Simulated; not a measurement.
# C2H8N4O2, PBE: a self-consistent calculation at fixed positions

Program: an electronic-structure code (development build), plane waves with its own PAW datasets. The cell is a slab in vacuum. It was generated, and needn't be a real material.

## Input

Lengths are in Å, energies in eV and positions fractional. Keys for the starting density, mixing and convergence are left out.

```yaml
crystal:
  lattice:
    - [5.743612, 0.0, 0.0]
    - [0.223164, -5.695143, 0.0]
    - [0.0, 0.0, 22.58161441]
  atoms:
    - { symbol: C, position: [0.507975, 0.991824, 0.41385322] }
    - { symbol: C, position: [0.012289, 0.491925, 0.48793623] }
    - { symbol: H, position: [0.748908, 0.238418, 0.40445341] }
    - { symbol: H, position: [0.750493, 0.751683, 0.49648271] }
    - { symbol: H, position: [0.249523, 0.730232, 0.40661016] }
    - { symbol: H, position: [0.249299, 0.23849, 0.49871486] }
    - { symbol: H, position: [0.659732, 0.132004, 0.5499766] }
    - { symbol: H, position: [0.864537, 0.639639, 0.5685569] }
    - { symbol: H, position: [0.35467, 0.842746, 0.55346648] }
    - { symbol: H, position: [0.143907, 0.354682, 0.56957587] }
    - { symbol: "N", position: [0.630613, 0.151151, 0.59437797] }
    - { symbol: "N", position: [0.854179, 0.63382, 0.52191824] }
    - { symbol: "N", position: [0.366068, 0.850119, 0.5955466] }
    - { symbol: "N", position: [0.156723, 0.354086, 0.51992027] }
    - { symbol: O, position: [0.505177, 0.989781, 0.47486891] }
    - { symbol: O, position: [0.004989, 0.507991, 0.43474106] }
kpoints:
  mp_grid: { grid: [3, 3, 1], shift: [0.5, 0.5, 0.0] }
magnetization:
  spin_polarized: false
scf:
  occupations: { method: fermi_dirac }
hamiltonian:
  pseudopotentials: { kind: paw }
  xc: pbe
basis:
  ecutwfc: 420
efield:
  axis: 3
  dipole_correction: true
```

## Result

- Free energy: -3284.1306 eV per cell, -205.2582 eV per atom (its zero depends on the PAW datasets)
- Energy extrapolated to zero smearing: -3284.0780 eV per cell
- Valence electrons: 48
- k-points at the start of the run: 5
- Spin: not polarised

Electrons near each atom are the smooth valence density's integral over a sphere (radii in Å: C 1.06, H 0.66, N 1.02, O 0.95). The spheres may overlap, only waves up to 11 Å⁻¹ are summed, and the values aren't ionic charges.

| Atom | Electrons |
|---|---|
| C 1 | 3.61 |
| C 2 | 5.71 |
| H 3 | 0.42 |
| H 4 | 0.88 |
| H 5 | 0.39 |
| H 6 | 1.06 |
| H 7 | 0.97 |
| H 8 | 0.87 |
| H 9 | 1.10 |
| H 10 | 0.76 |
| N 11 | 4.48 |
| N 12 | 5.44 |
| N 13 | 4.56 |
| N 14 | 5.59 |
| O 15 | 5.68 |
| O 16 | 5.97 |

Long-wave Fourier components of the smooth valence density, as its integral over the cell times exp(-iG·r), in electrons:

| h k l | d, Å | Re | Im |
|---|---|---|---|
| 0 0 1 | 22.582 | -43.9 | 1.59 |
| 0 0 2 | 11.291 | 33.2 | -2.28 |
| 0 0 3 | 7.527 | -19.5 | 1.65 |
| 1 0 0 | 5.739 | -0.86 | -0.26 |
| 0 1 0 | 5.695 | -0.43 | 0.47 |
| 0 0 4 | 5.645 | 7.09 | 0.01 |
| 1 0 1 | 5.562 | -0.11 | -2.34 |
| 1 0 -1 | 5.562 | -0.33 | 2.84 |
| 0 1 1 | 5.522 | 1.51 | 1.70 |
| 0 1 -1 | 5.522 | 1.18 | -2.50 |
| 1 0 2 | 5.116 | 2.76 | 3.85 |
| 1 0 -2 | 5.116 | 3.04 | -4.32 |
| 0 1 2 | 5.085 | -3.93 | -3.06 |
| 0 1 -2 | 5.085 | -3.28 | 3.50 |

This state isn't known to be the ground state.
